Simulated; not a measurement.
# KTmS2, PBE: a self-consistent calculation at fixed positions

Program: an electronic-structure code (development build), plane waves with its own PAW datasets. The cell is a known structure type with other elements put in, then strained and with its atoms displaced. It was generated, and needn't be a real material.

## Input

Lengths are in Å, energies in eV and positions fractional. Keys for the starting density, mixing and convergence are left out.

```yaml
crystal:
  lattice:
    - [3.947215, -0.051968, -0.045967]
    - [-2.018613, 3.313799, 0.066345]
    - [-0.057327, -2.096748, 7.258374]
  atoms:
    - { symbol: K, position: [0.009198, 0.987464, 0.00248] }
    - { symbol: Tm, position: [0.48152, 0.99176, 0.490354] }
    - { symbol: S, position: [0.22859, 0.428638, 0.690807] }
    - { symbol: S, position: [0.778542, 0.539616, 0.298291] }
kpoints:
  mp_grid: { grid: [5, 6, 3], shift: [0.5, 0.5, 0.0] }
magnetization:
  spin_polarized: false
scf:
  occupations: { method: fermi_dirac }
  lower_state_search: "off"
hamiltonian:
  pseudopotentials: { kind: paw }
  xc: pbe
basis:
  ecutwfc: 420
```

## Result

- Free energy: -16259.6181 eV per cell, -4064.9045 eV per atom (its zero depends on the PAW datasets)
- Energy extrapolated to zero smearing: -16259.4175 eV per cell
- Valence electrons: 44
- k-points at the start of the run: 45
- Spin: not polarised

Electrons near each atom are the smooth valence density's integral over a sphere (radii in Å: K 1.40, Tm 1.40, S 1.32). The spheres may overlap, only waves up to 11 Å⁻¹ are summed, and the values aren't ionic charges.

| Atom | Electrons |
|---|---|
| K 1 | 7.89 |
| Tm 2 | 20.97 |
| S 3 | 5.41 |
| S 4 | 5.47 |

Long-wave Fourier components of the smooth valence density, as its integral over the cell times exp(-iG·r), in electrons:

| h k l | d, Å | Re | Im |
|---|---|---|---|
| 0 0 1 | 7.284 | -16.8 | -1.52 |
| 0 0 2 | 3.642 | 17.5 | 1.54 |
| 1 -1 0 | 3.399 | -9.93 | -2.02 |
| 1 0 0 | 3.302 | -9.94 | -2.25 |
| 0 1 -1 | 3.237 | -11.0 | 0.64 |
| 1 -1 1 | 3.236 | 15.6 | 1.77 |
| 1 0 -1 | 3.203 | 15.7 | 1.02 |
| 0 1 0 | 3.170 | 16.0 | 0.70 |
| 1 -1 -1 | 2.945 | 25.0 | -1.25 |
| 1 0 1 | 2.844 | 24.1 | 2.37 |
| 0 1 -2 | 2.784 | 24.1 | -0.39 |
| 1 0 -2 | 2.664 | -8.03 | -0.26 |
| 0 1 1 | 2.660 | -7.38 | -0.98 |
| 1 -1 2 | 2.652 | -7.95 | -3.55 |

This state isn't known to be the ground state.
